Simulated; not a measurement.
# BaCeFe4Pt8, PBE: a self-consistent calculation at fixed positions

Program: an electronic-structure code (development build), plane waves with its own PAW datasets. The cell is a known structure type with other elements put in, at an estimated volume. It was generated, and needn't be a real material.

## Input

Lengths are in Å, energies in eV and positions fractional. Keys for the starting density, mixing and convergence are left out.

```yaml
crystal:
  lattice:
    - [5.968993, 0.0, 0.0]
    - [-2.984496, 5.1693, 0.0]
    - [0.0, 0.0, 8.503634]
  atoms:
    - { symbol: Ba, position: [0.0, 0.0, 0.0] }
    - { symbol: Ce, position: [0.0, 0.0, 0.5] }
    - { symbol: Fe, position: [0.3333, 0.6667, 0.2364] }
    - { symbol: Fe, position: [0.3333, 0.6667, 0.7636] }
    - { symbol: Fe, position: [0.6667, 0.3333, 0.7636] }
    - { symbol: Fe, position: [0.6667, 0.3333, 0.2364] }
    - { symbol: Pt, position: [0.3333, 0.6667, 0.0] }
    - { symbol: Pt, position: [0.6667, 0.3333, 0.0] }
    - { symbol: Pt, position: [0.3297, 0.0, 0.3092] }
    - { symbol: Pt, position: [0.0, 0.3297, 0.3092] }
    - { symbol: Pt, position: [0.6703, 0.6703, 0.3092] }
    - { symbol: Pt, position: [0.0, 0.6703, 0.6908] }
    - { symbol: Pt, position: [0.6703, 0.0, 0.6908] }
    - { symbol: Pt, position: [0.3297, 0.3297, 0.6908] }
kpoints:
  mp_grid: { grid: [4, 4, 2], shift: [0.0, 0.0, 0.0] }
magnetization:
  spin_polarized: false
scf:
  occupations: { method: cold, width: 0.0463 }
  lower_state_search: "off"
hamiltonian:
  pseudopotentials: { kind: paw }
  xc: pbe
basis:
  ecutwfc: 420
```

## Result

- Free energy: -130613.2110 eV per cell, -9329.5151 eV per atom (its zero depends on the PAW datasets)
- Energy extrapolated to zero smearing: -130613.2087 eV per cell
- Valence electrons: 230
- k-points at the start of the run: 14
- Spin: not polarised

Electrons near each atom are the smooth valence density's integral over a sphere (radii in Å: Ba 1.40, Ce 1.40, Fe 1.40, Pt 1.40). The spheres may overlap, only waves up to 11 Å⁻¹ are summed, and the values aren't ionic charges.

| Atom | Electrons |
|---|---|
| Ba 1 | 7.42 |
| Ce 2 | 10.19 |
| Fe 3 | 18.03 |
| Fe 4 | 18.03 |
| Fe 5 | 18.03 |
| Fe 6 | 18.03 |
| Pt 7 | 17.63 |
| Pt 8 | 17.63 |
| Pt 9 | 17.51 |
| Pt 10 | 17.51 |
| Pt 11 | 17.51 |
| Pt 12 | 17.51 |
| Pt 13 | 17.51 |
| Pt 14 | 17.51 |

Long-wave Fourier components of the smooth valence density, as its integral over the cell times exp(-iG·r), in electrons:

| h k l | d, Å | Re | Im |
|---|---|---|---|
| 0 0 1 | 8.504 | 0.25 | 0.00 |
| 0 1 0 | 5.169 | -26.9 | 0.00 |
| 1 0 0 | 5.169 | -26.9 | 0.00 |
| 1 -1 0 | 5.169 | -26.9 | 0.00 |
| 0 1 1 | 4.417 | -18.4 | 0.00 |
| 0 1 -1 | 4.417 | -18.4 | 0.00 |
| 1 0 1 | 4.417 | -18.4 | 0.00 |
| 1 0 -1 | 4.417 | -18.4 | 0.00 |
| 1 -1 1 | 4.417 | -18.4 | 0.00 |
| 1 -1 -1 | 4.417 | -18.4 | 0.00 |
| 0 0 2 | 4.252 | -72.9 | 0.00 |
| 0 1 2 | 3.284 | 20.4 | 0.00 |
| 0 1 -2 | 3.284 | 20.4 | 0.00 |
| 1 0 2 | 3.284 | 20.4 | 0.00 |

This state isn't known to be the ground state.
